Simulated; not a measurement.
# Ag3Tb3Ge3, PBE: a self-consistent calculation at fixed positions

Program: an electronic-structure code (development build), plane waves with its own PAW datasets. The cell is a slab in vacuum. It was generated, and needn't be a real material.

## Input

Lengths are in Å, energies in eV and positions fractional. Keys for the starting density, mixing and convergence are left out.

```yaml
crystal:
  lattice:
    - [4.08856, 0.0, 0.0]
    - [-0.224174, -7.268887, 0.0]
    - [0.0, 0.0, 22.23883159]
  atoms:
    - { symbol: Ag, position: [0.949151, 0.736729, 0.49600662] }
    - { symbol: Tb, position: [0.986505, 0.95017, 0.38221433] }
    - { symbol: Tb, position: [0.993339, 0.951948, 0.61778568] }
    - { symbol: Tb, position: [0.019528, 0.336485, 0.50133673] }
    - { symbol: Ge, position: [0.505914, 0.615014, 0.56821717] }
    - { symbol: Ge, position: [0.48734, 0.64135, 0.4324062] }
    - { symbol: Ge, position: [0.511818, 0.00777, 0.49991251] }
    - { symbol: Ag, position: [0.480364, 0.24312, 0.59130674] }
    - { symbol: Ag, position: [0.50328, 0.25008, 0.40294674] }
kpoints:
  mp_grid: { grid: [5, 3, 1], shift: [0.5, 0.5, 0.0] }
magnetization:
  spin_polarized: false
scf:
  occupations: { method: gaussian, width: 0.1744 }
  lower_state_search: "off"
hamiltonian:
  pseudopotentials: { kind: paw }
  xc: pbe
efield:
  axis: 3
  dipole_correction: true
basis:
  ecutwfc: 420
```

## Result

- Free energy: -65471.9546 eV per cell, -7274.6616 eV per atom (its zero depends on the PAW datasets)
- Energy extrapolated to zero smearing: -65471.1009 eV per cell
- Valence electrons: 156
- k-points at the start of the run: 8
- Spin: not polarised

Electrons near each atom are the smooth valence density's integral over a sphere (radii in Å: Ag 1.40, Tb 1.40, Ge 1.40). The spheres may overlap, only waves up to 11 Å⁻¹ are summed, and the values aren't ionic charges.

| Atom | Electrons |
|---|---|
| Ag 1 | 18.35 |
| Tb 2 | 16.84 |
| Tb 3 | 16.82 |
| Tb 4 | 16.92 |
| Ge 5 | 12.78 |
| Ge 6 | 12.86 |
| Ge 7 | 12.86 |
| Ag 8 | 18.16 |
| Ag 9 | 18.07 |

Long-wave Fourier components of the smooth valence density, as its integral over the cell times exp(-iG·r), in electrons:

| h k l | d, Å | Re | Im |
|---|---|---|---|
| 0 0 1 | 22.239 | -136 | -0.84 |
| 0 0 2 | 11.119 | 85.1 | 1.06 |
| 0 0 3 | 7.413 | -27.4 | -0.48 |
| 0 1 0 | 7.269 | 17.7 | -4.11 |
| 0 1 1 | 6.909 | -10.1 | 2.06 |
| 0 1 -1 | 6.909 | -11.5 | 2.60 |
| 0 1 2 | 6.084 | -7.19 | 2.95 |
| 0 1 -2 | 6.084 | -3.55 | 1.87 |
| 0 0 4 | 5.560 | -13.8 | -0.53 |
| 0 1 3 | 5.190 | 23.3 | -9.21 |
| 0 1 -3 | 5.190 | 16.6 | -7.63 |
| 0 0 5 | 4.448 | 26.5 | 1.28 |
| 0 1 4 | 4.416 | -28.0 | 14.4 |
| 0 1 -4 | 4.416 | -18.2 | 12.4 |

This state isn't known to be the ground state.
